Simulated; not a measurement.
# Sb4F12O6Li4Si2, PBE: a self-consistent calculation at fixed positions

Program: an electronic-structure code (development build), plane waves with its own PAW datasets. The cell is a stack of two films. It was generated, and needn't be a real material.

## Input

Lengths are in Å, energies in eV and positions fractional. Keys for the starting density, mixing and convergence are left out.

```yaml
crystal:
  lattice:
    - [4.979216, -0.003024, 0.003981]
    - [-2.239459, 7.523855, 0.004053]
    - [0.009282, 0.008991, 11.597297]
  atoms:
    - { symbol: Sb, position: [0.49918, 0.984869, 0.21905] }
    - { symbol: Sb, position: [0.796602, 0.734983, 0.538023] }
    - { symbol: Sb, position: [0.083046, 0.462087, 0.245853] }
    - { symbol: Sb, position: [0.391374, 0.230259, 0.560557] }
    - { symbol: F, position: [0.886413, 0.959421, 0.246176] }
    - { symbol: F, position: [0.197174, 0.72076, 0.566609] }
    - { symbol: F, position: [0.901153, 0.564934, 0.12298] }
    - { symbol: F, position: [0.194924, 0.311552, 0.436429] }
    - { symbol: F, position: [0.190806, 0.283064, 0.075075] }
    - { symbol: F, position: [0.464751, 0.031047, 0.391656] }
    - { symbol: F, position: [0.347817, 0.764274, 0.269458] }
    - { symbol: F, position: [0.662528, 0.51852, 0.58854] }
    - { symbol: F, position: [0.743939, 0.268197, 0.246779] }
    - { symbol: F, position: [0.041034, 0.046353, 0.554869] }
    - { symbol: F, position: [0.5688, 0.798439, 0.039243] }
    - { symbol: F, position: [0.854729, 0.563671, 0.356107] }
    - { symbol: O, position: [0.287557, 0.696593, 0.735066] }
    - { symbol: O, position: [0.74823, 0.126121, 0.767782] }
    - { symbol: O, position: [0.790701, 0.557036, 0.805689] }
    - { symbol: O, position: [0.25117, 0.264601, 0.695096] }
    - { symbol: O, position: [0.147528, 0.035385, 0.877702] }
    - { symbol: O, position: [0.943901, 0.874295, 0.676087] }
    - { symbol: Li, position: [0.424562, 0.931637, 0.85236] }
    - { symbol: Li, position: [0.840156, 0.341494, 0.901494] }
    - { symbol: Li, position: [0.847311, 0.761332, 0.938666] }
    - { symbol: Li, position: [0.401728, 0.501544, 0.817347] }
    - { symbol: Si, position: [0.978462, 0.660209, 0.71125] }
    - { symbol: Si, position: [0.012519, 0.065872, 0.757106] }
kpoints:
  mp_grid: { grid: [4, 3, 2], shift: [0.0, 0.0, 0.5] }
magnetization:
  spin_polarized: false
scf:
  occupations: { method: fermi_dirac }
  lower_state_search: "off"
hamiltonian:
  pseudopotentials: { kind: paw }
  xc: pbe
basis:
  ecutwfc: 420
```

## Result

- Free energy: -41135.4120 eV per cell, -1469.1219 eV per atom (its zero depends on the PAW datasets)
- Energy extrapolated to zero smearing: -41135.3890 eV per cell
- Valence electrons: 200
- k-points at the start of the run: 12
- Spin: not polarised

Electrons near each atom are the smooth valence density's integral over a sphere (radii in Å: Sb 1.40, F 0.96, O 0.95, Li 1.40, Si 1.40). The spheres may overlap, only waves up to 11 Å⁻¹ are summed, and the values aren't ionic charges.

| Atom | Electrons |
|---|---|
| Sb 1 | 13.49 |
| Sb 2 | 13.87 |
| Sb 3 | 13.20 |
| Sb 4 | 13.90 |
| F 5 | 6.68 |
| F 6 | 6.73 |
| F 7 | 6.70 |
| F 8 | 6.73 |
| F 9 | 6.59 |
| F 10 | 6.70 |
| F 11 | 6.85 |
| F 12 | 6.89 |
| F 13 | 6.78 |
| F 14 | 6.83 |
| F 15 | 6.65 |
| F 16 | 6.71 |
| O 17 | 5.90 |
| O 18 | 5.85 |
| O 19 | 5.90 |
| O 20 | 5.91 |
| O 21 | 5.78 |
| O 22 | 5.96 |
| Li 23 | 3.21 |
| Li 24 | 2.43 |
| Li 25 | 2.82 |
| Li 26 | 3.08 |
| Si 27 | 7.24 |
| Si 28 | 6.93 |

Long-wave Fourier components of the smooth valence density, as its integral over the cell times exp(-iG·r), in electrons:

| h k l | d, Å | Re | Im |
|---|---|---|---|
| 0 0 1 | 11.597 | -32.2 | -6.92 |
| 0 1 0 | 7.522 | 3.93 | 6.06 |
| 0 1 1 | 6.316 | -2.85 | 3.24 |
| 0 1 -1 | 6.307 | 4.98 | -1.46 |
| 0 0 2 | 5.799 | -24.4 | -22.5 |
| 1 0 0 | 4.771 | 11.3 | -1.94 |
| 1 -1 0 | 4.679 | 2.03 | -10.9 |
| 0 1 2 | 4.596 | 2.63 | 4.62 |
| 0 1 -2 | 4.589 | -7.20 | -2.56 |
| 1 0 1 | 4.416 | 2.51 | 9.38 |
| 1 0 -1 | 4.410 | -2.79 | 1.00 |
| 1 -1 1 | 4.341 | 1.23 | 59.0 |
| 1 -1 -1 | 4.338 | -35.1 | -16.5 |
| 0 0 3 | 3.866 | -16.0 | 29.7 |

This state isn't known to be the ground state.
